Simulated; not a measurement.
# Ce6Sn2, PBE: a self-consistent calculation at fixed positions

Program: an electronic-structure code (development build), plane waves with its own PAW datasets. The cell matches entry 1524382 of the Crystallography Open Database, at 0.972 times its volume per atom.

## Input

Lengths are in Å, energies in eV and positions fractional. Keys for the starting density, mixing and convergence are left out.

```yaml
crystal:
  lattice:
    - [4.88115729, 0.0, 4.88115729]
    - [0.0, 4.88115729, 0.0]
    - [4.88115729, 0.0, -4.88115729]
  atoms:
    - { symbol: Ce, position: [0.25, 0.5, 0.75] }
    - { symbol: Ce, position: [0.75, 0.5, 0.25] }
    - { symbol: Ce, position: [0.0, 0.0, 0.5] }
    - { symbol: Ce, position: [0.5, 0.0, 0.0] }
    - { symbol: Ce, position: [0.25, 0.5, 0.25] }
    - { symbol: Ce, position: [0.75, 0.5, 0.75] }
    - { symbol: Sn, position: [0.0, 0.0, 0.0] }
    - { symbol: Sn, position: [0.5, 0.0, 0.5] }
kpoints:
  mp_grid: { grid: [3, 4, 3], shift: [0.0, 0.5, 0.0] }
magnetization:
  spin_polarized: true
scf:
  occupations: { method: fermi_dirac }
hamiltonian:
  pseudopotentials: { kind: paw }
  xc: pbe
basis:
  ecutwfc: 420
```

## Result

- Free energy: -51505.5930 eV per cell, -6438.1991 eV per atom (its zero depends on the PAW datasets)
- Energy extrapolated to zero smearing: -51505.1336 eV per cell
- Valence electrons: 100
- k-points at the start of the run: 6
- Spin: collinear
- Total spin moment of the cell: about 6.2 μB

Electrons near each atom are the smooth valence density's integral over a sphere (radii in Å: Ce 1.40, Sn 1.40). The spheres may overlap, only waves up to 11 Å⁻¹ are summed, and the values aren't ionic charges. The spin moments are the program's own, from other spheres that don't overlap.

| Atom | Electrons | Spin moment, μB |
|---|---|---|
| Ce 1 | 9.45 | 0.90 |
| Ce 2 | 9.45 | 0.90 |
| Ce 3 | 9.45 | 0.89 |
| Ce 4 | 9.45 | 0.89 |
| Ce 5 | 9.45 | 0.90 |
| Ce 6 | 9.45 | 0.90 |
| Sn 7 | 12.32 | -0.03 |
| Sn 8 | 12.32 | -0.03 |

Long-wave Fourier components of the smooth valence density, as its integral over the cell times exp(-iG·r), in electrons:

| h k l | d, Å | Re | Im |
|---|---|---|---|
| 0 1 0 | 4.881 | 6.10 | 0.00 |
| 1 0 1 | 4.881 | 6.10 | 0.00 |
| 1 0 -1 | 4.881 | 6.10 | 0.00 |
| 0 0 2 | 3.451 | 7.15 | 0.00 |
| 1 1 1 | 3.451 | 7.14 | 0.00 |
| 1 1 -1 | 3.451 | 7.14 | 0.00 |
| 1 -1 1 | 3.451 | 7.14 | 0.00 |
| 1 -1 -1 | 3.451 | 7.14 | 0.00 |
| 2 0 0 | 3.451 | 7.15 | 0.00 |
| 0 1 2 | 2.818 | 39.6 | 0.00 |
| 0 1 -2 | 2.818 | 39.6 | 0.00 |
| 2 1 0 | 2.818 | 39.6 | 0.00 |
| 2 -1 0 | 2.818 | 39.6 | 0.00 |
| 0 2 0 | 2.441 | 30.9 | 0.00 |

This state isn't known to be the ground state. An open f shell has many self-consistent states, and a run often ends in a higher one.
